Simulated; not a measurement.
# Se4O2, PBE: a self-consistent calculation at fixed positions

Program: an electronic-structure code (development build), plane waves with its own PAW datasets. The cell is a known structure type with other elements put in, at an estimated volume. It was generated, and needn't be a real material.

## Input

Lengths are in Å, energies in eV and positions fractional. Keys for the starting density, mixing and convergence are left out.

```yaml
crystal:
  lattice:
    - [3.667719, 0.0, 0.0]
    - [0.0, 3.667719, 0.0]
    - [0.0, 0.0, 7.493932]
  atoms:
    - { symbol: Se, position: [0.0, 0.0, 0.0] }
    - { symbol: Se, position: [0.5, 0.5, 0.0] }
    - { symbol: Se, position: [0.5, 0.0, 0.63] }
    - { symbol: Se, position: [0.0, 0.5, 0.37] }
    - { symbol: O, position: [0.5, 0.0, 0.27] }
    - { symbol: O, position: [0.0, 0.5, 0.73] }
kpoints:
  mp_grid: { grid: [5, 5, 3], shift: [0.0, 0.0, 0.0] }
magnetization:
  spin_polarized: false
scf:
  occupations: { method: fermi_dirac }
  lower_state_search: "off"
hamiltonian:
  pseudopotentials: { kind: paw }
  xc: pbe
basis:
  ecutwfc: 420
```

## Result

- Free energy: -23000.2335 eV per cell, -3833.3723 eV per atom (its zero depends on the PAW datasets)
- Energy extrapolated to zero smearing: -23000.1138 eV per cell
- Valence electrons: 76
- k-points at the start of the run: 12
- Spin: not polarised

Electrons near each atom are the smooth valence density's integral over a sphere (radii in Å: Se 1.40, O 0.95). The spheres may overlap, only waves up to 11 Å⁻¹ are summed, and the values aren't ionic charges.

| Atom | Electrons |
|---|---|
| Se 1 | 14.87 |
| Se 2 | 14.87 |
| Se 3 | 14.42 |
| Se 4 | 14.42 |
| O 5 | 5.30 |
| O 6 | 5.30 |

Long-wave Fourier components of the smooth valence density, as its integral over the cell times exp(-iG·r), in electrons:

| h k l | d, Å | Re | Im |
|---|---|---|---|
| 0 0 1 | 7.494 | 7.87 | 0.00 |
| 0 0 2 | 3.747 | 13.2 | 0.00 |
| 0 1 1 | 3.294 | 0.00 | 7.35 |
| 0 1 -1 | 3.294 | 0.00 | -7.35 |
| 1 0 1 | 3.294 | 0.00 | -7.35 |
| 1 0 -1 | 3.294 | 0.00 | 7.35 |
| 0 1 2 | 2.621 | 0.00 | -17.5 |
| 0 1 -2 | 2.621 | 0.00 | 17.5 |
| 1 0 2 | 2.621 | 0.00 | 17.5 |
| 1 0 -2 | 2.621 | 0.00 | -17.5 |
| 1 1 0 | 2.594 | -7.77 | 0.00 |
| 1 -1 0 | 2.594 | -7.77 | 0.00 |
| 0 0 3 | 2.498 | 36.2 | 0.00 |
| 1 1 1 | 2.451 | 32.3 | 0.00 |

This state isn't known to be the ground state.
